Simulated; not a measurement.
# O2Sm2Cl2, RPBE +U: a self-consistent calculation at fixed positions

Program: an electronic-structure code (development build), plane waves with its own PAW datasets. The cell is a known structure type with other elements put in, at an estimated volume. It was generated, and needn't be a real material.

## Input

Lengths are in Å, energies in eV and positions fractional. Keys for the starting density, mixing and convergence are left out.

```yaml
crystal:
  lattice:
    - [3.95358, 0.0, 0.0]
    - [0.0, 3.95358, 0.0]
    - [0.0, 0.0, 7.026897]
  atoms:
    - { symbol: O, position: [0.0, 0.0, 0.0] }
    - { symbol: O, position: [0.5, 0.5, 0.0] }
    - { symbol: Sm, position: [0.5, 0.0, 0.1622] }
    - { symbol: Sm, position: [0.0, 0.5, 0.8378] }
    - { symbol: Cl, position: [0.5, 0.0, 0.6349] }
    - { symbol: Cl, position: [0.0, 0.5, 0.3651] }
kpoints:
  mp_grid: { grid: [5, 5, 3], shift: [0.5, 0.5, 0.5] }
magnetization:
  spin_polarized: true
  magnetic_field: 94.97
scf:
  occupations: { method: fermi_dirac }
hamiltonian:
  pseudopotentials: { kind: paw }
  xc: rpbe
  hubbard:
    projectors: all-electron-ortho-atomic
    sites: [{ species: Sm, l: f, u_eff: 2.61 }]
basis:
  ecutwfc: 420
```

## Result

- Free energy: -19825.4240 eV per cell, -3304.2373 eV per atom (its zero depends on the PAW datasets)
- Energy extrapolated to zero smearing: -19825.4235 eV per cell
- Valence electrons: 58
- k-points at the start of the run: 38 (the crystal's symmetry wasn't imposed)
- Spin: collinear
- Total spin moment of the cell: about 10.0 μB

Electrons near each atom are the smooth valence density's integral over a sphere (radii in Å: O 0.95, Sm 1.40, Cl 1.28). The spheres may overlap, only waves up to 11 Å⁻¹ are summed, and the values aren't ionic charges. The spin moments are the program's own, from other spheres that don't overlap.

| Atom | Electrons | Spin moment, μB |
|---|---|---|
| O 1 | 5.76 | -0.06 |
| O 2 | 5.76 | -0.06 |
| Sm 3 | 13.70 | 4.89 |
| Sm 4 | 13.70 | 4.89 |
| Cl 5 | 6.26 | -0.02 |
| Cl 6 | 6.26 | -0.02 |

Long-wave Fourier components of the smooth valence density, as its integral over the cell times exp(-iG·r), in electrons:

| h k l | d, Å | Re | Im |
|---|---|---|---|
| 0 0 1 | 7.027 | 17.8 | 0.00 |
| 0 0 2 | 3.513 | 0.06 | 0.00 |
| 0 1 1 | 3.446 | 0.00 | -10.2 |
| 0 1 -1 | 3.446 | 0.00 | 10.2 |
| 1 0 1 | 3.446 | 0.00 | 10.2 |
| 1 0 -1 | 3.446 | 0.00 | -10.2 |
| 1 1 0 | 2.796 | -13.7 | 0.01 |
| 1 -1 0 | 2.796 | -13.7 | -0.01 |
| 0 1 2 | 2.626 | -0.01 | -19.1 |
| 0 1 -2 | 2.626 | 0.01 | 19.1 |
| 1 0 2 | 2.626 | 0.00 | 19.1 |
| 1 0 -2 | 2.626 | 0.00 | -19.1 |
| 1 1 1 | 2.598 | 4.15 | 0.01 |
| 1 1 -1 | 2.598 | 4.14 | 0.01 |

This state isn't known to be the ground state. An open f shell has many self-consistent states, and a run often ends in a higher one.
